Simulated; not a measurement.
# Rb2I2O5F, a composed functional: a self-consistent calculation at fixed positions

Program: an electronic-structure code (development build), plane waves with its own PAW datasets. The cell is a crystal's, with a point defect. It was generated, and needn't be a real material.

## Input

Lengths are in Å, energies in eV and positions fractional. Keys for the starting density, mixing and convergence are left out.

```yaml
crystal:
  lattice:
    - [9.034515, -0.000353, 0.000407]
    - [-0.000176, 4.517688, -0.000135]
    - [0.000203, -0.000135, 4.51719]
  atoms:
    - { symbol: Rb, position: [0.005684, 0.040779, 0.984566] }
    - { symbol: Rb, position: [0.490255, 0.037757, 0.978136] }
    - { symbol: I, position: [0.245561, 0.470815, 0.475872] }
    - { symbol: I, position: [0.748863, 0.531507, 0.508694] }
    - { symbol: O, position: [0.24881, 0.509507, 0.980176] }
    - { symbol: O, position: [0.768438, 0.462563, 0.987786] }
    - { symbol: O, position: [0.989991, 0.520665, 0.552674] }
    - { symbol: O, position: [0.489884, 0.514517, 0.520738] }
    - { symbol: F, position: [0.250341, 0.011656, 0.476036] }
    - { symbol: O, position: [0.733139, 0.987957, 0.486098] }
kpoints:
  mp_grid: { grid: [2, 4, 4], shift: [0.0, 0.0, 0.0] }
magnetization:
  spin_polarized: false
scf:
  occupations: { method: fermi_dirac }
  lower_state_search: "off"
hamiltonian:
  pseudopotentials: { kind: paw }
  xc: { exchange: rpbe, correlation: pbe }
basis:
  ecutwfc: 420
```

## Result

- Free energy: -25239.9738 eV per cell, -2523.9974 eV per atom (its zero depends on the PAW datasets)
- Energy extrapolated to zero smearing: -25239.9380 eV per cell
- Valence electrons: 89
- k-points at the start of the run: 20
- Spin: not polarised

Electrons near each atom are the smooth valence density's integral over a sphere (radii in Å: Rb 1.40, I 1.40, O 0.95, F 0.96). The spheres may overlap, only waves up to 11 Å⁻¹ are summed, and the values aren't ionic charges.

| Atom | Electrons |
|---|---|
| Rb 1 | 7.49 |
| Rb 2 | 7.48 |
| I 3 | 14.86 |
| I 4 | 14.81 |
| O 5 | 5.49 |
| O 6 | 5.49 |
| O 7 | 5.50 |
| O 8 | 5.49 |
| F 9 | 6.69 |
| O 10 | 5.52 |

Long-wave Fourier components of the smooth valence density, as its integral over the cell times exp(-iG·r), in electrons:

| h k l | d, Å | Re | Im |
|---|---|---|---|
| 1 0 0 | 9.034 | 0.41 | -1.79 |
| 0 1 0 | 4.518 | -22.9 | -2.60 |
| 2 0 0 | 4.517 | -24.7 | 0.82 |
| 0 0 1 | 4.517 | -24.4 | 2.32 |
| 1 -1 0 | 4.041 | 2.57 | -1.00 |
| 1 1 0 | 4.040 | -5.44 | -1.32 |
| 1 0 1 | 4.040 | -1.45 | 1.13 |
| 1 0 -1 | 4.040 | 3.93 | -0.55 |
| 2 -1 0 | 3.195 | 18.6 | -1.67 |
| 0 1 -1 | 3.194 | 18.9 | -1.87 |
| 2 0 1 | 3.194 | 20.9 | 6.25 |
| 0 1 1 | 3.194 | 18.2 | -6.35 |
| 2 1 0 | 3.194 | 18.9 | -2.61 |
| 2 0 -1 | 3.194 | 22.0 | -2.72 |

This state isn't known to be the ground state.
